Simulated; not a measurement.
# Ni6Nb2, LDA: a self-consistent calculation at fixed positions

Program: an electronic-structure code (development build), plane waves with its own PAW datasets. The cell is strained, with displaced atoms. It was generated, and needn't be a real material.

## Input

Lengths are in Å, energies in eV and positions fractional. Keys for the starting density, mixing and convergence are left out.

```yaml
crystal:
  lattice:
    - [5.137653, -0.015615, 0.029229]
    - [-0.013002, 4.278543, 0.005551]
    - [0.026081, 0.005948, 4.569552]
  atoms:
    - { symbol: Ni, position: [0.247032, 0.983082, 0.840879] }
    - { symbol: Ni, position: [0.760956, 0.955845, 0.826631] }
    - { symbol: Ni, position: [0.75909, 0.482546, 0.173151] }
    - { symbol: Ni, position: [0.232329, 0.533486, 0.153216] }
    - { symbol: Nb, position: [0.986567, 0.015174, 0.340631] }
    - { symbol: Nb, position: [0.497784, 0.478138, 0.686215] }
    - { symbol: Ni, position: [0.007658, 0.495591, 0.677261] }
    - { symbol: Ni, position: [0.489477, 0.985159, 0.303773] }
kpoints:
  mp_grid: { grid: [4, 4, 4], shift: [0.5, 0.5, 0.5] }
magnetization:
  spin_polarized: false
scf:
  occupations: { method: fermi_dirac, width: 0.0228 }
  lower_state_search: "off"
hamiltonian:
  pseudopotentials: { kind: paw }
  xc: lda
basis:
  ecutwfc: 420
```

## Result

- Free energy: -43527.3474 eV per cell, -5440.9184 eV per atom (its zero depends on the PAW datasets)
- Energy extrapolated to zero smearing: -43527.3436 eV per cell
- Valence electrons: 134
- k-points at the start of the run: 32
- Spin: not polarised

Electrons near each atom are the smooth valence density's integral over a sphere (radii in Å: Ni 1.38, Nb 1.40). The spheres may overlap, only waves up to 11 Å⁻¹ are summed, and the values aren't ionic charges.

| Atom | Electrons |
|---|---|
| Ni 1 | 17.98 |
| Ni 2 | 17.99 |
| Ni 3 | 17.98 |
| Ni 4 | 17.96 |
| Nb 5 | 11.58 |
| Nb 6 | 11.45 |
| Ni 7 | 17.99 |
| Ni 8 | 17.85 |

Long-wave Fourier components of the smooth valence density, as the integral over the cell of the density times exp(-iG·r), in electrons:

| h k l | d, Å | Re | Im |
|---|---|---|---|
| 1 0 0 | 5.137 | 4.13 | -1.10 |
| 0 0 1 | 4.569 | 11.1 | 0.35 |
| 0 1 0 | 4.279 | -0.25 | 6.34 |
| 1 0 1 | 3.434 | -0.09 | 9.65 |
| 1 0 -1 | 3.395 | -1.57 | -14.4 |
| 1 -1 0 | 3.298 | -17.0 | 0.57 |
| 1 1 0 | 3.278 | -12.5 | -1.18 |
| 0 1 1 | 3.127 | -1.75 | 13.0 |
| 0 1 -1 | 3.119 | 1.65 | -5.03 |
| 1 -1 1 | 2.681 | 2.45 | 8.20 |
| 1 1 1 | 2.675 | 0.83 | -1.31 |
| 1 -1 -1 | 2.667 | 2.82 | -10.3 |
| 1 1 -1 | 2.652 | 9.41 | 2.35 |
| 2 0 0 | 2.569 | -13.6 | 1.47 |

This state isn't known to be the ground state. Spin polarisation was switched off, and a magnetic state may lie much lower.
